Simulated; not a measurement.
# Yb2Br4, PBE: a self-consistent calculation at fixed positions

Program: an electronic-structure code (development build), plane waves with its own PAW datasets. The cell matches entry 1534245 of the Crystallography Open Database, at 1.048 times its volume per atom.

## Input

Lengths are in Å, energies in eV and positions fractional. Keys for the starting density, mixing and convergence are left out.

```yaml
crystal:
  lattice:
    - [6.735397, 0.0, 0.0]
    - [0.0, 7.040166, 0.0]
    - [0.0, 0.0, 4.43947]
  atoms:
    - { symbol: Yb, position: [0.0, 0.0, 0.0] }
    - { symbol: Yb, position: [0.5, 0.5, 0.5] }
    - { symbol: Br, position: [0.2636, 0.3417, 0.0] }
    - { symbol: Br, position: [0.7364, 0.6583, 0.0] }
    - { symbol: Br, position: [0.7636, 0.1583, 0.5] }
    - { symbol: Br, position: [0.2364, 0.8417, 0.5] }
kpoints:
  mp_grid: { grid: [3, 3, 4], shift: [0.0, 0.5, 0.5] }
magnetization:
  spin_polarized: false
scf:
  occupations: { method: fermi_dirac, width: 0.0675 }
  lower_state_search: "off"
hamiltonian:
  pseudopotentials: { kind: paw }
  xc: pbe
basis:
  ecutwfc: 420
```

## Result

- Free energy: -38734.1264 eV per cell, -6455.6877 eV per atom (its zero depends on the PAW datasets)
- Energy extrapolated to zero smearing: -38734.1261 eV per cell
- Valence electrons: 76
- k-points at the start of the run: 8
- Spin: not polarised

Electrons near each atom are the smooth valence density's integral over a sphere (radii in Å: Yb 1.40, Br 1.40). The spheres may overlap, only waves up to 11 Å⁻¹ are summed, and the values aren't ionic charges.

| Atom | Electrons |
|---|---|
| Yb 1 | 22.02 |
| Yb 2 | 22.02 |
| Br 3 | 6.12 |
| Br 4 | 6.12 |
| Br 5 | 6.12 |
| Br 6 | 6.12 |

Long-wave Fourier components of the smooth valence density, as its integral over the cell times exp(-iG·r), in electrons:

| h k l | d, Å | Re | Im |
|---|---|---|---|
| 1 1 0 | 4.867 | 41.2 | 0.00 |
| 1 -1 0 | 4.867 | 41.2 | 0.00 |
| 0 1 1 | 3.755 | 28.1 | 0.00 |
| 0 1 -1 | 3.755 | 28.1 | 0.00 |
| 1 0 1 | 3.707 | 35.3 | 0.00 |
| 1 0 -1 | 3.707 | 35.3 | 0.00 |
| 0 2 0 | 3.520 | 29.9 | 0.00 |
| 2 0 0 | 3.368 | 21.5 | 0.00 |
| 1 1 1 | 3.280 | -11.3 | 0.00 |
| 1 1 -1 | 3.280 | -11.3 | 0.00 |
| 1 -1 1 | 3.280 | 11.3 | 0.00 |
| 1 -1 -1 | 3.280 | 11.3 | 0.00 |
| 1 2 0 | 3.120 | 11.2 | 0.00 |
| 1 -2 0 | 3.120 | -11.2 | 0.00 |

This state isn't known to be the ground state.
